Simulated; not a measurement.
# Sr2H2I2, a composed functional: a self-consistent calculation at fixed positions

Program: an electronic-structure code (development build), plane waves with its own PAW datasets. The cell is a known structure type with other elements put in, at an estimated volume, with no exact symmetry. It was generated, and needn't be a real material.

## Input

Lengths are in Å, energies in eV and positions fractional. Keys for the starting density, mixing and convergence are left out.

```yaml
crystal:
  lattice:
    - [4.23149755, 0.06299523, 0.00128723]
    - [0.06299523, 4.1961073, -0.0397103]
    - [0.00248757, -0.07676726, 8.23351019]
  atoms:
    - { symbol: Sr, position: [0.022866, 0.499892, 0.192632] }
    - { symbol: Sr, position: [0.483201, 0.962994, 0.834562] }
    - { symbol: H, position: [0.015806, 0.003065, 0.018041] }
    - { symbol: H, position: [0.504715, 0.434259, 0.025494] }
    - { symbol: I, position: [0.07824, 0.495891, 0.684269] }
    - { symbol: I, position: [0.487941, 0.960069, 0.286827] }
kpoints:
  mp_grid: { grid: [4, 4, 3], shift: [0.5, 0.5, 0.0] }
magnetization:
  spin_polarized: false
scf:
  occupations: { method: fermi_dirac }
  lower_state_search: "off"
hamiltonian:
  pseudopotentials: { kind: paw }
  xc: { exchange: b88, correlation: vwn5 }
basis:
  ecutwfc: 420
```

## Result

- Free energy: -22432.9028 eV per cell, -3738.8171 eV per atom (its zero depends on the PAW datasets)
- Energy extrapolated to zero smearing: -22432.9028 eV per cell
- Valence electrons: 56
- k-points at the start of the run: 24
- Spin: not polarised

Electrons near each atom are the smooth valence density's integral over a sphere (radii in Å: Sr 1.40, H 0.66, I 1.40). The spheres may overlap, only waves up to 11 Å⁻¹ are summed, and the values aren't ionic charges.

| Atom | Electrons |
|---|---|
| Sr 1 | 8.12 |
| Sr 2 | 8.08 |
| H 3 | 0.68 |
| H 4 | 0.68 |
| I 5 | 15.28 |
| I 6 | 15.33 |

Long-wave Fourier components of the smooth valence density, as its integral over the cell times exp(-iG·r), in electrons:

| h k l | d, Å | Re | Im |
|---|---|---|---|
| 0 0 1 | 8.232 | -0.36 | -1.85 |
| 1 0 0 | 4.230 | -1.53 | -8.77 |
| 0 1 0 | 4.194 | -0.50 | 3.92 |
| 0 0 2 | 4.116 | -25.8 | -2.84 |
| 0 1 -1 | 3.766 | 1.05 | 11.8 |
| 1 0 1 | 3.764 | 1.71 | 13.0 |
| 1 0 -1 | 3.761 | -6.49 | -9.29 |
| 0 1 1 | 3.709 | 4.99 | -12.3 |
| 1 1 0 | 3.024 | -26.2 | 0.64 |
| 0 1 -2 | 2.966 | 1.83 | -21.8 |
| 1 0 2 | 2.952 | -1.40 | -13.3 |
| 1 0 -2 | 2.949 | 4.94 | 22.5 |
| 1 -1 0 | 2.935 | -25.8 | 7.48 |
| 0 1 2 | 2.910 | -2.82 | 15.5 |

This state isn't known to be the ground state.
